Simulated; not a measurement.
# Sb4Hf, revPBE: a self-consistent calculation at fixed positions

Program: an electronic-structure code (development build), plane waves with its own PAW datasets. The system is an isolated atom, molecule or cluster in a periodic box.

## Input

Lengths are in Å, energies in eV and positions fractional. Keys for the starting density, mixing and convergence are left out.

```yaml
crystal:
  lattice:
    - [15.852587, 0.0, 0.0]
    - [0.0, 15.852587, 0.0]
    - [0.0, 0.0, 15.852587]
  atoms:
    - { symbol: Sb, position: [0.376563536, 0.376563536, 0.437237695] }
    - { symbol: Sb, position: [0.376563536, 0.623436464, 0.437237695] }
    - { symbol: Hf, position: [0.5, 0.5, 0.5] }
    - { symbol: Sb, position: [0.623436464, 0.376563536, 0.437237695] }
    - { symbol: Sb, position: [0.623436464, 0.623436464, 0.437237695] }
kpoints:
  mp_grid: { grid: [1, 1, 1], shift: [0.0, 0.0, 0.0] }
magnetization:
  spin_polarized: false
scf:
  occupations: { method: fermi_dirac, width: 0.0124 }
  lower_state_search: "off"
hamiltonian:
  pseudopotentials: { kind: paw }
  xc: revpbe
basis:
  ecutwfc: 420
```

## Result

- Free energy: -41686.5717 eV per cell, -8337.3143 eV per atom (its zero depends on the PAW datasets)
- Energy extrapolated to zero smearing: -41686.5717 eV per cell
- Valence electrons: 86
- k-points at the start of the run: 1
- Spin: not polarised

Electrons near each atom are the smooth valence density's integral over a sphere (radii in Å: Sb 1.40, Hf 1.40). The spheres may overlap, only waves up to 11 Å⁻¹ are summed, and the values aren't ionic charges.

| Atom | Electrons |
|---|---|
| Sb 1 | 12.87 |
| Sb 2 | 12.87 |
| Hf 3 | 23.71 |
| Sb 4 | 12.87 |
| Sb 5 | 12.87 |

Long-wave Fourier components of the smooth valence density, as its integral over the cell times exp(-iG·r), in electrons:

| h k l | d, Å | Re | Im |
|---|---|---|---|
| 0 0 1 | 15.853 | -79.5 | -22.6 |
| 0 1 0 | 15.853 | -67.3 | 0.00 |
| 1 0 0 | 15.853 | -67.3 | 0.00 |
| 0 1 1 | 11.210 | 62.7 | 15.8 |
| 0 1 -1 | 11.210 | 62.7 | -15.8 |
| 1 0 1 | 11.210 | 62.7 | 15.8 |
| 1 0 -1 | 11.210 | 62.7 | -15.8 |
| 1 1 0 | 11.210 | 54.2 | 0.00 |
| 1 -1 0 | 11.210 | 54.2 | 0.00 |
| 1 1 1 | 9.152 | -50.9 | -11.1 |
| 1 1 -1 | 9.152 | -50.9 | 11.1 |
| 1 -1 1 | 9.152 | -50.9 | -11.1 |
| 1 -1 -1 | 9.152 | -50.9 | 11.1 |
| 0 0 2 | 7.926 | 62.6 | 38.7 |

This state isn't known to be the ground state.
